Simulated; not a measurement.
# Au2Yb, a composed functional: a self-consistent calculation at fixed positions

Program: an electronic-structure code (development build), plane waves with its own PAW datasets. The cell matches entry 1510477 of the Crystallography Open Database, at 1.004 times its volume per atom.

## Input

Lengths are in Å, energies in eV and positions fractional. Keys for the starting density, mixing and convergence are left out.

```yaml
crystal:
  lattice:
    - [-1.81924466, 1.81924466, 4.44801063]
    - [1.81924466, -1.81924466, 4.44801063]
    - [1.81924466, 1.81924466, -4.44801063]
  atoms:
    - { symbol: Au, position: [0.333, 0.333, 0.0] }
    - { symbol: Au, position: [0.667, 0.667, 0.0] }
    - { symbol: Yb, position: [0.0, 0.0, 0.0], spin: 1.0 }
kpoints:
  mp_grid: { grid: [5, 5, 7], shift: [0, 0, 0] }
magnetization:
  spin_polarized: true
scf:
  occupations: { method: fermi_dirac }
hamiltonian:
  pseudopotentials: { kind: paw }
  xc:
    exchange: hjs_pbesol
    correlation: pbesol
    exx: { coeff: 0.269, omega: 0.178 }
basis:
  ecutwfc: 420
```

## Result

- Free energy: -39809.6503 eV per cell, -13269.8834 eV per atom (its zero depends on the PAW datasets)
- Energy extrapolated to zero smearing: -39809.6417 eV per cell
- Valence electrons: 62
- k-points at the start of the run: 54
- Spin: collinear
- Total spin moment of the cell: about 1.0 μB

Electrons near each atom are the smooth valence density's integral over a sphere (radii in Å: Au 1.40, Yb 1.40). The spheres may overlap, only waves up to 11 Å⁻¹ are summed, and the values aren't ionic charges. The spin moments are the program's own, from other spheres that don't overlap.

| Atom | Electrons | Spin moment, μB |
|---|---|---|
| Au 1 | 17.95 | 0.00 |
| Au 2 | 17.95 | 0.00 |
| Yb 3 | 21.91 | 0.99 |

Long-wave Fourier components of the smooth valence density, as its integral over the cell times exp(-iG·r), in electrons:

| h k l | d, Å | Re | Im |
|---|---|---|---|
| 1 1 -1 | 4.448 | 4.33 | 0.00 |
| 0 1 -1 | 3.368 | 4.44 | 0.00 |
| 0 1 0 | 3.368 | 4.43 | 0.00 |
| 1 0 0 | 3.368 | 4.44 | 0.00 |
| 1 0 -1 | 3.368 | 4.43 | 0.00 |
| 0 0 1 | 2.573 | 34.7 | 0.00 |
| 1 -1 0 | 2.573 | 34.7 | 0.00 |
| 1 2 -2 | 2.299 | 30.7 | 0.00 |
| 1 2 -1 | 2.299 | 30.7 | 0.00 |
| 2 1 -2 | 2.299 | 30.7 | 0.00 |
| 2 1 -1 | 2.299 | 30.7 | 0.00 |
| 0 2 -1 | 2.227 | 4.71 | 0.00 |
| 1 1 0 | 2.227 | 4.70 | 0.00 |
| 1 1 -2 | 2.227 | 4.71 | 0.00 |

This state isn't known to be the ground state.
